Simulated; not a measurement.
# Te4Sr2N4, r2SCAN: a self-consistent calculation at fixed positions

Program: an electronic-structure code (development build), plane waves with its own PAW datasets. The cell is a known structure type with other elements put in, at an estimated volume. It was generated, and needn't be a real material.

## Input

Lengths are in Å, energies in eV and positions fractional. Keys for the starting density, mixing and convergence are left out.

```yaml
crystal:
  lattice:
    - [-3.421559, 3.421559, 4.596262]
    - [3.421559, -3.421559, 4.596262]
    - [3.421559, 3.421559, -4.596262]
  atoms:
    - { symbol: Te, position: [0.872, 0.372, 0.244] }
    - { symbol: Te, position: [0.372, 0.128, 0.5] }
    - { symbol: Te, position: [0.128, 0.628, 0.756] }
    - { symbol: Te, position: [0.628, 0.872, 0.5] }
    - { symbol: Sr, position: [0.25, 0.25, 0.0] }
    - { symbol: Sr, position: [0.75, 0.75, 0.0] }
    - { symbol: "N", position: [0.333, 0.833, 0.166] }
    - { symbol: "N", position: [0.833, 0.667, 0.5] }
    - { symbol: "N", position: [0.667, 0.167, 0.834] }
    - { symbol: "N", position: [0.167, 0.333, 0.5] }
kpoints:
  mp_grid: { grid: [4, 4, 4], shift: [0.0, 0.0, 0.0] }
magnetization:
  spin_polarized: false
scf:
  occupations: { method: gaussian, width: 0.0864 }
  lower_state_search: "off"
hamiltonian:
  pseudopotentials: { kind: paw }
  xc: r2scan
basis:
  ecutwfc: 500
```

## Result

- Free energy: -36613.7388 eV per cell, -3661.3739 eV per atom (its zero depends on the PAW datasets)
- Energy extrapolated to zero smearing: -36613.7273 eV per cell
- Valence electrons: 104
- k-points at the start of the run: 13
- Spin: not polarised

Electrons near each atom are the smooth valence density's integral over a sphere (radii in Å: Te 1.40, Sr 1.40, N 1.02). The spheres may overlap, only waves up to 11 Å⁻¹ are summed, and the values aren't ionic charges.

| Atom | Electrons |
|---|---|
| Te 1 | 14.76 |
| Te 2 | 14.76 |
| Te 3 | 14.76 |
| Te 4 | 14.76 |
| Sr 5 | 7.96 |
| Sr 6 | 7.96 |
| N 7 | 5.06 |
| N 8 | 5.06 |
| N 9 | 5.06 |
| N 10 | 5.06 |

Long-wave Fourier components of the smooth valence density, as its integral over the cell times exp(-iG·r), in electrons:

| h k l | d, Å | Re | Im |
|---|---|---|---|
| 0 0 1 | 4.839 | -15.0 | 0.00 |
| 1 -1 0 | 4.839 | -15.0 | 0.00 |
| 1 1 -1 | 4.596 | 52.9 | 0.00 |
| 1 -1 -1 | 3.422 | 1.25 | 0.00 |
| 1 -1 1 | 3.422 | 1.25 | 0.00 |
| 0 2 -1 | 3.333 | -33.3 | 0.00 |
| 1 1 0 | 3.333 | -33.3 | 0.00 |
| 1 1 -2 | 3.333 | -33.3 | 0.00 |
| 2 0 -1 | 3.333 | -33.3 | 0.00 |
| 2 -1 -1 | 2.904 | 16.2 | 0.00 |
| 0 1 1 | 2.904 | -16.2 | 0.00 |
| 0 1 -2 | 2.904 | 16.2 | 0.00 |
| 1 0 1 | 2.904 | 16.2 | 0.00 |
| 1 0 -2 | 2.904 | -16.2 | 0.00 |

This state isn't known to be the ground state.
